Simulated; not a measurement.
# VZn3F12K4, PBE +U: a self-consistent calculation at fixed positions

Program: an electronic-structure code (development build), plane waves with its own PAW datasets. The cell is a crystal's, with a point defect. It was generated, and needn't be a real material.

## Input

Lengths are in Å, energies in eV and positions fractional. Keys for the starting density, mixing and convergence are left out.

```yaml
crystal:
  lattice:
    - [4.10011277, 4.10011277, 0.0]
    - [-4.10011277, 4.10011277, 0.0]
    - [0.0, 0.0, 8.20022553]
  atoms:
    - { symbol: V, position: [0.0, 0.0, 0.0], spin: 3.0 }
    - { symbol: Zn, position: [0.0, 0.0, 0.5] }
    - { symbol: Zn, position: [0.5, 0.5, 0.0] }
    - { symbol: Zn, position: [0.5, 0.5, 0.5] }
    - { symbol: F, position: [0.259674914, 0.740325086, 0.0] }
    - { symbol: F, position: [0.25, 0.75, 0.5] }
    - { symbol: F, position: [0.740325086, 0.259674914, 0.0] }
    - { symbol: F, position: [0.75, 0.25, 0.5] }
    - { symbol: F, position: [0.259674914, 0.259674914, 0.0] }
    - { symbol: F, position: [0.25, 0.25, 0.5] }
    - { symbol: F, position: [0.740325086, 0.740325086, 0.0] }
    - { symbol: F, position: [0.75, 0.75, 0.5] }
    - { symbol: F, position: [0.0, 0.0, 0.259674914] }
    - { symbol: F, position: [0.0, 0.0, 0.740325086] }
    - { symbol: F, position: [0.5, 0.5, 0.25] }
    - { symbol: F, position: [0.5, 0.5, 0.75] }
    - { symbol: K, position: [0.5, 0.0, 0.25] }
    - { symbol: K, position: [0.5, 0.0, 0.75] }
    - { symbol: K, position: [0.0, 0.5, 0.25] }
    - { symbol: K, position: [0.0, 0.5, 0.75] }
kpoints:
  mp_grid: { grid: [3, 3, 3], shift: [0.0, 0.0, 0.5] }
magnetization:
  spin_polarized: true
scf:
  occupations: { method: fermi_dirac, width: 0.0197 }
hamiltonian:
  pseudopotentials: { kind: paw }
  xc: pbe
  hubbard:
    projectors: all-electron-ortho-atomic
    sites: [{ species: V, l: d, u_eff: 5.02 }]
basis:
  ecutwfc: 420
```

## Result

- Free energy: -28737.6199 eV per cell, -1436.8810 eV per atom (its zero depends on the PAW datasets)
- Energy extrapolated to zero smearing: -28737.6199 eV per cell
- Valence electrons: 169
- k-points at the start of the run: 6
- Spin: collinear
- Total spin moment of the cell: about 3.0 μB

Electrons near each atom are the smooth valence density's integral over a sphere (radii in Å: V 1.40, Zn 1.40, F 0.96, K 1.40). The spheres may overlap, only waves up to 11 Å⁻¹ are summed, and the values aren't ionic charges. The spin moments are the program's own, from other spheres that don't overlap.

| Atom | Electrons | Spin moment, μB |
|---|---|---|
| V 1 | 12.00 | 2.31 |
| Zn 2 | 11.65 | 0.00 |
| Zn 3 | 11.85 | 0.00 |
| Zn 4 | 11.49 | 0.00 |
| F 5 | 6.73 | 0.01 |
| F 6 | 6.71 | 0.00 |
| F 7 | 6.73 | 0.01 |
| F 8 | 6.71 | 0.00 |
| F 9 | 6.73 | 0.01 |
| F 10 | 6.71 | 0.00 |
| F 11 | 6.73 | 0.01 |
| F 12 | 6.71 | 0.00 |
| F 13 | 6.73 | 0.01 |
| F 14 | 6.73 | 0.01 |
| F 15 | 6.71 | 0.00 |
| F 16 | 6.71 | 0.00 |
| K 17 | 7.82 | 0.00 |
| K 18 | 7.82 | 0.00 |
| K 19 | 7.82 | 0.00 |
| K 20 | 7.82 | 0.00 |

Eigenvalues of the Hubbard occupation matrices (spin up; spin down):

- V 1 3d: 0.10 0.10 1.00 1.00 1.00; 0.03 0.03 0.03 0.08 0.08

Long-wave Fourier components of the smooth valence density, as its integral over the cell times exp(-iG·r), in electrons:

| h k l | d, Å | Re | Im |
|---|---|---|---|
| 0 0 1 | 8.200 | -0.09 | 0.00 |
| 0 1 0 | 5.798 | -1.07 | 0.00 |
| 1 0 0 | 5.798 | -1.07 | 0.00 |
| 0 1 1 | 4.734 | -1.92 | 0.00 |
| 0 1 -1 | 4.734 | -1.92 | 0.00 |
| 1 0 1 | 4.734 | -1.92 | 0.00 |
| 1 0 -1 | 4.734 | -1.92 | 0.00 |
| 1 1 0 | 4.100 | 38.2 | 0.00 |
| 1 -1 0 | 4.100 | 38.2 | 0.00 |
| 0 0 2 | 4.100 | 38.2 | 0.00 |
| 1 1 1 | 3.667 | -0.43 | 0.00 |
| 1 1 -1 | 3.667 | -0.43 | 0.00 |
| 1 -1 1 | 3.667 | -0.43 | 0.00 |
| 1 -1 -1 | 3.667 | -0.43 | 0.00 |

This state isn't known to be the ground state.
